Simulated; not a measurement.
# Cu2Si, RPBE: a self-consistent calculation at fixed positions

Program: an electronic-structure code (development build), plane waves with its own PAW datasets. The cell is a known structure type with other elements put in, at an estimated volume. It was generated, and needn't be a real material.

## Input

Lengths are in Å, energies in eV and positions fractional. Keys for the starting density, mixing and convergence are left out.

```yaml
crystal:
  lattice:
    - [0.0, 3.09771918, 3.09771918]
    - [3.09771918, 0.0, 3.09771918]
    - [3.09771918, 3.09771918, 0.0]
  atoms:
    - { symbol: Cu, position: [0.25, 0.25, 0.25], spin: 1, spin_axis: [0.4544, 0.63437, 0.62538] }
    - { symbol: Cu, position: [0.75, 0.75, 0.75], spin: 1, spin_axis: [0.53384, -0.84552, -0.01061] }
    - { symbol: Si, position: [0.0, 0.0, 0.0] }
kpoints:
  mp_grid: { grid: [5, 5, 5], shift: [0.0, 0.0, 0.0] }
magnetization:
  noncollinear: true
  spin_orbit: false
scf:
  occupations: { method: fermi_dirac }
hamiltonian:
  pseudopotentials: { kind: paw }
  xc: rpbe
basis:
  ecutwfc: 420
```

## Result

- Free energy: -13898.5062 eV per cell, -4632.8354 eV per atom (its zero depends on the PAW datasets)
- Energy extrapolated to zero smearing: -13898.4844 eV per cell
- Valence electrons: 42
- k-points at the start of the run: 10
- Spin: spinor wavefunctions, with every site's spin moment under 0.01 μB

Electrons near each atom are the smooth valence density's integral over a sphere (radii in Å: Cu 1.40, Si 1.40). The spheres may overlap, only waves up to 11 Å⁻¹ are summed, and the values aren't ionic charges.

| Atom | Electrons |
|---|---|
| Cu 1 | 18.25 |
| Cu 2 | 18.25 |
| Si 3 | 2.90 |

Long-wave Fourier components of the smooth valence density, as the integral over the cell of the density times exp(-iG·r), in electrons:

| h k l | d, Å | Re | Im |
|---|---|---|---|
| 0 0 1 | 3.577 | 1.52 | 0.00 |
| 0 1 0 | 3.577 | 1.52 | 0.00 |
| 1 0 0 | 3.577 | 1.52 | 0.00 |
| 1 1 1 | 3.577 | 1.52 | 0.00 |
| 0 1 1 | 3.098 | -28.3 | 0.00 |
| 1 0 1 | 3.098 | -28.3 | 0.00 |
| 1 1 0 | 3.098 | -28.3 | 0.00 |
| 0 1 -1 | 2.190 | 24.5 | 0.00 |
| 1 0 -1 | 2.190 | 24.5 | 0.00 |
| 1 1 2 | 2.190 | 24.5 | 0.00 |
| 1 2 1 | 2.190 | 24.5 | 0.00 |
| 1 -1 0 | 2.190 | 24.5 | 0.00 |
| 2 1 1 | 2.190 | 24.5 | 0.00 |
| 0 1 2 | 1.868 | -0.12 | 0.00 |

This state isn't known to be the ground state.
